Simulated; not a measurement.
# Rb4P6, PBEsol: a self-consistent calculation at fixed positions

Program: an electronic-structure code (development build), plane waves with its own PAW datasets. The cell is strained, with displaced atoms. It was generated, and needn't be a real material.

## Input

Lengths are in Å, energies in eV and positions fractional. Keys for the starting density, mixing and convergence are left out.

```yaml
crystal:
  lattice:
    - [-4.963921, 0.037903, 4.407616]
    - [4.986624, -0.044733, 4.43191]
    - [-0.051343, 7.285928, 4.414218]
  atoms:
    - { symbol: Rb, position: [0.702623, 0.300445, 0.980339] }
    - { symbol: Rb, position: [0.294377, 0.721254, 0.013078] }
    - { symbol: Rb, position: [0.749709, 0.271953, 0.490187] }
    - { symbol: Rb, position: [0.254351, 0.74663, 0.50637] }
    - { symbol: P, position: [0.123586, 0.145987, 0.151152] }
    - { symbol: P, position: [0.257548, 0.270197, 0.853437] }
    - { symbol: P, position: [0.876703, 0.862608, 0.840276] }
    - { symbol: P, position: [0.750282, 0.719734, 0.146282] }
    - { symbol: P, position: [0.86864, 0.866859, 0.285683] }
    - { symbol: P, position: [0.143044, 0.135534, 0.702309] }
kpoints:
  mp_grid: { grid: [3, 3, 3], shift: [0.0, 0.0, 0.5] }
magnetization:
  spin_polarized: false
scf:
  occupations: { method: methfessel_paxton, width: 0.184 }
  lower_state_search: "off"
hamiltonian:
  pseudopotentials: { kind: paw }
  xc: pbesol
basis:
  ecutwfc: 420
```

## Result

- Free energy: -17311.8840 eV per cell, -1731.1884 eV per atom (its zero depends on the PAW datasets)
- Energy extrapolated to zero smearing: -17311.8841 eV per cell
- Valence electrons: 66
- k-points at the start of the run: 14
- Spin: not polarised

Electrons near each atom are the smooth valence density's integral over a sphere (radii in Å: Rb 1.40, P 1.39). The spheres may overlap, only waves up to 11 Å⁻¹ are summed, and the values aren't ionic charges.

| Atom | Electrons |
|---|---|
| Rb 1 | 7.46 |
| Rb 2 | 7.47 |
| Rb 3 | 7.45 |
| Rb 4 | 7.45 |
| P 5 | 4.83 |
| P 6 | 4.77 |
| P 7 | 4.77 |
| P 8 | 4.74 |
| P 9 | 4.96 |
| P 10 | 4.90 |

Long-wave Fourier components of the smooth valence density, as its integral over the cell times exp(-iG·r), in electrons:

| h k l | d, Å | Re | Im |
|---|---|---|---|
| 0 0 1 | 7.289 | 7.73 | 0.21 |
| 0 1 0 | 6.059 | 4.32 | 0.12 |
| 1 0 1 | 6.029 | 4.76 | -0.36 |
| 0 1 1 | 6.003 | 5.80 | 0.40 |
| 1 0 0 | 5.984 | 6.31 | -0.22 |
| 1 -1 0 | 4.975 | -3.04 | -1.87 |
| 1 1 1 | 4.420 | -4.35 | 0.19 |
| 1 -1 1 | 4.142 | 7.26 | -0.24 |
| 1 -1 -1 | 4.077 | 6.01 | -0.33 |
| 0 1 -1 | 3.941 | -6.82 | 0.00 |
| 1 0 2 | 3.930 | -11.5 | -0.89 |
| 0 1 2 | 3.895 | -5.27 | -0.32 |
| 1 0 -1 | 3.893 | -6.50 | 0.38 |
| 1 1 0 | 3.782 | 14.4 | -1.34 |

This state isn't known to be the ground state.
